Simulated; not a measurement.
# GaFe2, r2SCAN: a self-consistent calculation at fixed positions

Program: an electronic-structure code (development build), plane waves with its own PAW datasets. The cell is a crystal's, with a point defect. It was generated, and needn't be a real material.

## Input

Lengths are in Å, energies in eV and positions fractional. Keys for the starting density, mixing and convergence are left out.

```yaml
crystal:
  lattice:
    - [0.001696, 2.89648, 2.898064]
    - [2.895004, 0.003694, 2.896066]
    - [2.897572, 2.897049, 0.001127]
  atoms:
    - { symbol: Ga, position: [0.030552, 0.976754, 0.992092] }
    - { symbol: Fe, position: [0.245588, 0.228888, 0.279542] }
    - { symbol: Fe, position: [0.64887, 0.76631, 0.835542] }
kpoints:
  mp_grid: { grid: [5, 5, 5], shift: [0.0, 0.0, 0.0] }
magnetization:
  spin_polarized: false
scf:
  occupations: { method: fermi_dirac }
  lower_state_search: "off"
hamiltonian:
  pseudopotentials: { kind: paw }
  xc: r2scan
basis:
  ecutwfc: 500
```

## Result

- Free energy: -12757.3341 eV per cell, -4252.4447 eV per atom (its zero depends on the PAW datasets)
- Energy extrapolated to zero smearing: -12757.1797 eV per cell
- Valence electrons: 45
- k-points at the start of the run: 63
- Spin: not polarised

Electrons near each atom are the smooth valence density's integral over a sphere (radii in Å: Ga 1.40, Fe 1.40). The spheres may overlap, only waves up to 11 Å⁻¹ are summed, and the values aren't ionic charges.

| Atom | Electrons |
|---|---|
| Ga 1 | 12.60 |
| Fe 2 | 15.46 |
| Fe 3 | 15.66 |

Long-wave Fourier components of the smooth valence density, as its integral over the cell times exp(-iG·r), in electrons:

| h k l | d, Å | Re | Im |
|---|---|---|---|
| 1 1 1 | 3.346 | 9.87 | 0.02 |
| 0 0 1 | 3.344 | 13.6 | -1.00 |
| 1 0 0 | 3.344 | 2.48 | -4.26 |
| 0 1 0 | 3.340 | 12.4 | 1.46 |
| 1 1 0 | 2.897 | -11.7 | -7.93 |
| 0 1 1 | 2.895 | -11.3 | 9.07 |
| 1 0 1 | 2.895 | -13.3 | -0.63 |
| 1 1 2 | 2.049 | 22.8 | -5.88 |
| 2 1 1 | 2.049 | 22.4 | 3.75 |
| 1 0 -1 | 2.048 | 18.5 | 8.02 |
| 1 2 1 | 2.047 | 24.1 | 1.05 |
| 0 1 -1 | 2.046 | 23.0 | 7.00 |
| 1 -1 0 | 2.046 | 21.5 | 2.52 |
| 2 2 1 | 1.747 | 3.45 | -1.25 |

This state isn't known to be the ground state.
